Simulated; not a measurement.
# FeCl2Sn2H4, r2SCAN: a self-consistent calculation at fixed positions

Program: an electronic-structure code (development build), plane waves with its own PAW datasets. The cell is a known structure type with other elements put in, at an estimated volume. It was generated, and needn't be a real material.

## Input

Lengths are in Å, energies in eV and positions fractional. Keys for the starting density, mixing and convergence are left out.

```yaml
crystal:
  lattice:
    - [4.050183, 4.707133, 0.0]
    - [4.050183, -4.707133, 0.0]
    - [0.569922, 0.0, -3.964829]
  atoms:
    - { symbol: Fe, position: [0.0, 0.0, 0.0] }
    - { symbol: Cl, position: [0.23866, 0.23866, 0.44156] }
    - { symbol: Cl, position: [0.76134, 0.76134, 0.55844] }
    - { symbol: Sn, position: [0.24273, 0.75727, 0.0] }
    - { symbol: Sn, position: [0.75727, 0.24273, 0.0] }
    - { symbol: H, position: [0.4224, 0.7704, 0.901] }
    - { symbol: H, position: [0.2296, 0.5776, 0.099] }
    - { symbol: H, position: [0.5776, 0.2296, 0.099] }
    - { symbol: H, position: [0.7704, 0.4224, 0.901] }
kpoints:
  mp_grid: { grid: [3, 3, 5], shift: [0.5, 0.5, 0.5] }
magnetization:
  spin_polarized: false
scf:
  occupations: { method: fermi_dirac }
  lower_state_search: "off"
hamiltonian:
  pseudopotentials: { kind: paw }
  xc: r2scan
basis:
  ecutwfc: 500
```

## Result

- Free energy: -18766.2370 eV per cell, -2085.1374 eV per atom (its zero depends on the PAW datasets)
- Energy extrapolated to zero smearing: -18766.2094 eV per cell
- Valence electrons: 62
- k-points at the start of the run: 16
- Spin: not polarised

Electrons near each atom are the smooth valence density's integral over a sphere (radii in Å: Fe 1.40, Cl 1.28, Sn 1.40, H 0.66). The spheres may overlap, only waves up to 11 Å⁻¹ are summed, and the values aren't ionic charges.

| Atom | Electrons |
|---|---|
| Fe 1 | 15.59 |
| Cl 2 | 6.13 |
| Cl 3 | 6.13 |
| Sn 4 | 13.61 |
| Sn 5 | 13.61 |
| H 6 | 1.28 |
| H 7 | 1.28 |
| H 8 | 1.28 |
| H 9 | 1.28 |

Long-wave Fourier components of the smooth valence density, as its integral over the cell times exp(-iG·r), in electrons:

| h k l | d, Å | Re | Im |
|---|---|---|---|
| 0 1 0 | 6.104 | 15.2 | 0.00 |
| 1 0 0 | 6.104 | 15.2 | 0.00 |
| 1 -1 0 | 4.707 | 0.91 | 0.00 |
| 1 1 0 | 4.009 | 24.4 | 0.00 |
| 0 0 1 | 3.965 | 26.9 | 0.00 |
| 0 1 1 | 3.503 | 8.16 | 0.00 |
| 1 0 1 | 3.503 | 8.16 | 0.00 |
| 0 1 -1 | 3.172 | 14.3 | 0.00 |
| 1 0 -1 | 3.172 | 14.3 | 0.00 |
| 0 2 0 | 3.052 | -12.3 | 0.00 |
| 2 0 0 | 3.052 | -12.3 | 0.00 |
| 1 1 1 | 3.044 | 37.4 | 0.00 |
| 1 -1 1 | 3.032 | -13.1 | 0.00 |
| 1 -1 -1 | 3.032 | -13.1 | 0.00 |

This state isn't known to be the ground state.
